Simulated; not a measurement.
# La4In2Ge4, PBE: a self-consistent calculation at fixed positions

Program: an electronic-structure code (development build), plane waves with its own PAW datasets. The cell is a known structure type with other elements put in, at an estimated volume. It was generated, and needn't be a real material.

## Input

Lengths are in Å, energies in eV and positions fractional. Keys for the starting density, mixing and convergence are left out.

```yaml
crystal:
  lattice:
    - [7.546878, 0.0, 0.0]
    - [0.0, 7.546878, 0.0]
    - [0.0, 0.0, 4.326771]
  atoms:
    - { symbol: La, position: [0.17773, 0.67773, 0.5] }
    - { symbol: La, position: [0.32227, 0.17773, 0.5] }
    - { symbol: La, position: [0.82227, 0.32227, 0.5] }
    - { symbol: La, position: [0.67773, 0.82227, 0.5] }
    - { symbol: In, position: [0.0, 0.0, 0.0] }
    - { symbol: In, position: [0.5, 0.5, 0.0] }
    - { symbol: Ge, position: [0.37749, 0.87749, 0.0] }
    - { symbol: Ge, position: [0.12251, 0.37749, 0.0] }
    - { symbol: Ge, position: [0.62251, 0.12251, 0.0] }
    - { symbol: Ge, position: [0.87749, 0.62251, 0.0] }
kpoints:
  mp_grid: { grid: [3, 3, 4], shift: [0.0, 0.0, 0.5] }
magnetization:
  spin_polarized: false
scf:
  occupations: { method: fermi_dirac, width: 0.1274 }
  lower_state_search: "off"
hamiltonian:
  pseudopotentials: { kind: paw }
  xc: pbe
basis:
  ecutwfc: 420
```

## Result

- Free energy: -53383.4723 eV per cell, -5338.3472 eV per atom (its zero depends on the PAW datasets)
- Energy extrapolated to zero smearing: -53383.3340 eV per cell
- Valence electrons: 126
- k-points at the start of the run: 6
- Spin: not polarised

Electrons near each atom are the smooth valence density's integral over a sphere (radii in Å: La 1.40, In 1.40, Ge 1.40). The spheres may overlap, only waves up to 11 Å⁻¹ are summed, and the values aren't ionic charges.

| Atom | Electrons |
|---|---|
| La 1 | 8.29 |
| La 2 | 8.29 |
| La 3 | 8.29 |
| La 4 | 8.29 |
| In 5 | 11.47 |
| In 6 | 11.47 |
| Ge 7 | 13.08 |
| Ge 8 | 13.08 |
| Ge 9 | 13.08 |
| Ge 10 | 13.08 |

Long-wave Fourier components of the smooth valence density, as its integral over the cell times exp(-iG·r), in electrons:

| h k l | d, Å | Re | Im |
|---|---|---|---|
| 1 1 0 | 5.336 | -9.87 | 0.00 |
| 1 -1 0 | 5.336 | -9.87 | 0.00 |
| 0 0 1 | 4.327 | 39.5 | 0.00 |
| 0 2 0 | 3.773 | 5.65 | 0.00 |
| 2 0 0 | 3.773 | 5.65 | 0.00 |
| 1 2 0 | 3.375 | 15.3 | 0.00 |
| 1 -2 0 | 3.375 | -15.3 | 0.00 |
| 2 1 0 | 3.375 | -15.3 | 0.00 |
| 2 -1 0 | 3.375 | 15.3 | 0.00 |
| 1 1 1 | 3.361 | -0.98 | 0.00 |
| 1 1 -1 | 3.361 | -0.98 | 0.00 |
| 1 -1 1 | 3.361 | -0.98 | 0.00 |
| 1 -1 -1 | 3.361 | -0.98 | 0.00 |
| 0 2 1 | 2.844 | 24.3 | 0.00 |

This state isn't known to be the ground state.
